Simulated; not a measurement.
# VH3Eu, PBE +U: a self-consistent calculation at fixed positions

Program: an electronic-structure code (development build), plane waves with its own PAW datasets. The cell is a known structure type with other elements put in, at an estimated volume. It was generated, and needn't be a real material.

## Input

Lengths are in Å, energies in eV and positions fractional. Keys for the starting density, mixing and convergence are left out.

```yaml
crystal:
  lattice:
    - [3.81052762, 0.0, 0.0]
    - [0.0, 3.81052762, 0.0]
    - [0.0, 0.0, 3.81052762]
  atoms:
    - { symbol: V, position: [0.0, 0.0, 0.0], spin: 2.0 }
    - { symbol: H, position: [0.5, 0.0, 0.0] }
    - { symbol: H, position: [0.0, 0.5, 0.0] }
    - { symbol: H, position: [0.0, 0.0, 0.5] }
    - { symbol: Eu, position: [0.5, 0.5, 0.5], spin: -7.0 }
kpoints:
  mp_grid: { grid: [5, 5, 5], shift: [0.5, 0.5, 0.5] }
magnetization:
  spin_polarized: true
scf:
  occupations: { method: fermi_dirac }
hamiltonian:
  pseudopotentials: { kind: paw }
  xc: pbe
  hubbard:
    projectors: all-electron-ortho-atomic
    sites:
      - { species: Eu, l: f, u_eff: 6.8 }
      - { species: V, l: d, u_eff: 2.48 }
basis:
  ecutwfc: 420
```

## Result

- Free energy: -11725.7164 eV per cell, -2345.1433 eV per atom (its zero depends on the PAW datasets)
- Energy extrapolated to zero smearing: -11725.6953 eV per cell
- Valence electrons: 33
- k-points at the start of the run: 63 (the crystal's symmetry wasn't imposed)
- Spin: collinear
- Total spin moment of the cell: about -4.4 μB

Electrons near each atom are the smooth valence density's integral over a sphere (radii in Å: V 1.40, H 0.66, Eu 1.40). The spheres may overlap, only waves up to 11 Å⁻¹ are summed, and the values aren't ionic charges. The spin moments are the program's own, from other spheres that don't overlap.

| Atom | Electrons | Spin moment, μB |
|---|---|---|
| V 1 | 12.21 | 1.88 |
| H 2 | 0.68 | 0.01 |
| H 3 | 0.68 | 0.01 |
| H 4 | 0.69 | 0.00 |
| Eu 5 | 14.93 | -6.83 |

Long-wave Fourier components of the smooth valence density, as its integral over the cell times exp(-iG·r), in electrons:

| h k l | d, Å | Re | Im |
|---|---|---|---|
| 0 0 1 | 3.811 | -1.19 | 0.00 |
| 0 1 0 | 3.811 | -1.21 | 0.00 |
| 1 0 0 | 3.811 | -1.21 | 0.00 |
| 0 1 1 | 2.694 | 15.9 | 0.00 |
| 0 1 -1 | 2.694 | 15.9 | 0.00 |
| 1 0 1 | 2.694 | 15.9 | 0.00 |
| 1 0 -1 | 2.694 | 15.9 | 0.00 |
| 1 1 0 | 2.694 | 15.9 | 0.00 |
| 1 -1 0 | 2.694 | 15.9 | 0.00 |
| 1 1 1 | 2.200 | -2.16 | 0.00 |
| 1 1 -1 | 2.200 | -2.16 | 0.00 |
| 1 -1 1 | 2.200 | -2.16 | 0.00 |
| 1 -1 -1 | 2.200 | -2.16 | 0.00 |
| 0 0 2 | 1.905 | 12.4 | 0.00 |

This state isn't known to be the ground state.
